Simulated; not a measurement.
# F6MnSn, LDA +U with spin-orbit coupling: a self-consistent calculation at fixed positions

Program: an electronic-structure code (development build), plane waves with its own PAW datasets. The cell is a known structure type with other elements put in, at an estimated volume. It was generated, and needn't be a real material.

## Input

Lengths are in Å, energies in eV and positions fractional. Keys for the starting density, mixing and convergence are left out.

```yaml
crystal:
  lattice:
    - [5.145391, 0.0, 0.0]
    - [-2.572695, 4.456042, 0.0]
    - [0.0, -2.970692, 4.621586]
  atoms:
    - { symbol: F, position: [0.421, 0.23, 0.249] }
    - { symbol: F, position: [0.019, 0.44, 0.249] }
    - { symbol: F, position: [0.809, 0.828, 0.249] }
    - { symbol: F, position: [0.579, 0.77, 0.751] }
    - { symbol: F, position: [0.981, 0.56, 0.751] }
    - { symbol: F, position: [0.191, 0.172, 0.751] }
    - { symbol: Mn, position: [0.5, 0.0, 0.5], spin: 4.5, spin_axis: [0.76658, -0.62849, 0.13175] }
    - { symbol: Sn, position: [0.0, 0.0, 0.0] }
kpoints:
  mp_grid: { grid: [4, 5, 4], shift: [0.5, 0.0, 0.5] }
magnetization:
  noncollinear: true
  spin_orbit: true
scf:
  occupations: { method: gaussian, width: 0.0388 }
hamiltonian:
  pseudopotentials: { kind: paw_fr }
  xc: lda
  hubbard:
    projectors: all-electron-ortho-atomic
    sites: [{ species: Mn, l: d, u_eff: 6.96 }]
basis:
  ecutwfc: 420
```

## Result

- Free energy: -14485.4574 eV per cell, -1810.6822 eV per atom (its zero depends on the PAW datasets)
- Energy extrapolated to zero smearing: -14485.4574 eV per cell
- Valence electrons: 71
- k-points at the start of the run: 40
- Spin: spinor wavefunctions
- Total spin moment of the cell: about (3.8, -3.1, 0.7) μB

Electrons near each atom are the smooth valence density's integral over a sphere (radii in Å: F 0.96, Mn 1.40, Sn 1.40). The spheres may overlap, only waves up to 11 Å⁻¹ are summed, and the values aren't ionic charges. The spin moments are the program's own, under a smooth weight round each atom that overlaps its neighbours', so an atom can show some of a neighbour's spin and they needn't add up to the total.

| Atom | Electrons | Spin moment (x, y, z), μB |
|---|---|---|
| F 1 | 6.69 | 0.04, -0.04, 0.01 |
| F 2 | 6.69 | 0.04, -0.04, 0.01 |
| F 3 | 6.69 | 0.04, -0.04, 0.01 |
| F 4 | 6.69 | 0.04, -0.04, 0.01 |
| F 5 | 6.69 | 0.04, -0.04, 0.01 |
| F 6 | 6.69 | 0.04, -0.04, 0.01 |
| Mn 7 | 13.45 | 3.38, -2.77, 0.58 |
| Sn 8 | 13.03 | 0.00, 0.00, 0.00 |

Eigenvalues of the Hubbard occupation matrices (spin and orbital together):

- Mn 7 3d: 0.01 0.01 0.01 0.04 0.04 1.00 1.00 1.00 1.00 1.00

Long-wave Fourier components of the smooth valence density, as its integral over the cell times exp(-iG·r), in electrons:

| h k l | d, Å | Re | Im |
|---|---|---|---|
| 0 0 1 | 4.622 | -1.54 | 0.00 |
| 0 1 -1 | 4.242 | 4.10 | 0.00 |
| 1 0 0 | 4.242 | 4.10 | 0.00 |
| 1 -1 0 | 4.242 | 4.10 | 0.00 |
| 0 1 0 | 3.748 | 16.6 | 0.00 |
| 1 0 -1 | 3.748 | 16.6 | 0.00 |
| 1 -1 1 | 3.748 | 16.6 | 0.00 |
| 1 0 1 | 2.736 | 20.6 | 0.00 |
| 1 -1 -1 | 2.736 | 20.6 | 0.00 |
| 0 1 -2 | 2.736 | 20.6 | 0.00 |
| 1 1 -1 | 2.573 | 3.15 | 0.00 |
| 1 -2 1 | 2.573 | 3.15 | 0.00 |
| 2 -1 0 | 2.573 | 3.15 | 0.00 |
| 0 1 1 | 2.354 | -6.84 | 0.00 |

This state isn't known to be the ground state.
